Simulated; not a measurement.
# Si2PrRh2, PBE: a self-consistent calculation at fixed positions

Program: an electronic-structure code (development build), plane waves with its own PAW datasets. The cell is a known structure type with other elements put in, then strained and with its atoms displaced. It was generated, and needn't be a real material.

## Input

Lengths are in Å, energies in eV and positions fractional. Keys for the starting density, mixing and convergence are left out.

```yaml
crystal:
  lattice:
    - [-0.060808, 3.809416, -0.13388]
    - [4.133088, -0.060808, 0.198016]
    - [1.786889, 2.042825, -5.231558]
  atoms:
    - { symbol: Si, position: [0.335436, 0.386333, 0.289072] }
    - { symbol: Si, position: [0.639285, 0.642176, 0.737268] }
    - { symbol: Pr, position: [0.994102, 0.00641, 0.016464] }
    - { symbol: Rh, position: [0.71599, 0.27629, 0.502145] }
    - { symbol: Rh, position: [0.276855, 0.751234, 0.500215] }
kpoints:
  mp_grid: { grid: [5, 5, 4], shift: [0.0, 0.5, 0.5] }
magnetization:
  spin_polarized: true
scf:
  occupations: { method: fermi_dirac }
hamiltonian:
  pseudopotentials: { kind: paw }
  xc: pbe
basis:
  ecutwfc: 420
```

## Result

- Free energy: -21015.7798 eV per cell, -4203.1560 eV per atom (its zero depends on the PAW datasets)
- Energy extrapolated to zero smearing: -21015.6693 eV per cell
- Valence electrons: 55
- k-points at the start of the run: 50
- Spin: collinear
- Total spin moment of the cell: about 2.3 μB

Electrons near each atom are the smooth valence density's integral over a sphere (radii in Å: Si 1.40, Pr 1.40, Rh 1.40). The spheres may overlap, only waves up to 11 Å⁻¹ are summed, and the values aren't ionic charges. The spin moments are the program's own, from other spheres that don't overlap.

| Atom | Electrons | Spin moment, μB |
|---|---|---|
| Si 1 | 4.36 | 0.00 |
| Si 2 | 4.03 | 0.00 |
| Pr 3 | 10.49 | 2.07 |
| Rh 4 | 16.87 | 0.00 |
| Rh 5 | 16.87 | 0.00 |

Long-wave Fourier components of the smooth valence density, as its integral over the cell times exp(-iG·r), in electrons:

| h k l | d, Å | Re | Im |
|---|---|---|---|
| 0 0 1 | 5.237 | -20.3 | -0.71 |
| 0 1 0 | 3.961 | 3.01 | 0.11 |
| 0 1 1 | 3.716 | 7.28 | -0.87 |
| 1 0 1 | 3.651 | 9.27 | -0.40 |
| 1 0 0 | 3.502 | 0.45 | 0.00 |
| 1 -1 0 | 2.830 | -12.7 | -1.42 |
| 0 1 -1 | 2.795 | 8.04 | 0.19 |
| 1 1 1 | 2.758 | -13.2 | 0.73 |
| 1 0 2 | 2.659 | 2.35 | -0.92 |
| 0 0 2 | 2.619 | 21.9 | -0.95 |
| 1 -1 1 | 2.616 | 22.6 | 1.71 |
| 0 1 2 | 2.548 | 3.54 | -1.16 |
| 1 0 -1 | 2.492 | 8.50 | 0.84 |
| 1 1 0 | 2.456 | 21.2 | -1.12 |

This state isn't known to be the ground state. An open f shell has many self-consistent states, and a run often ends in a higher one.
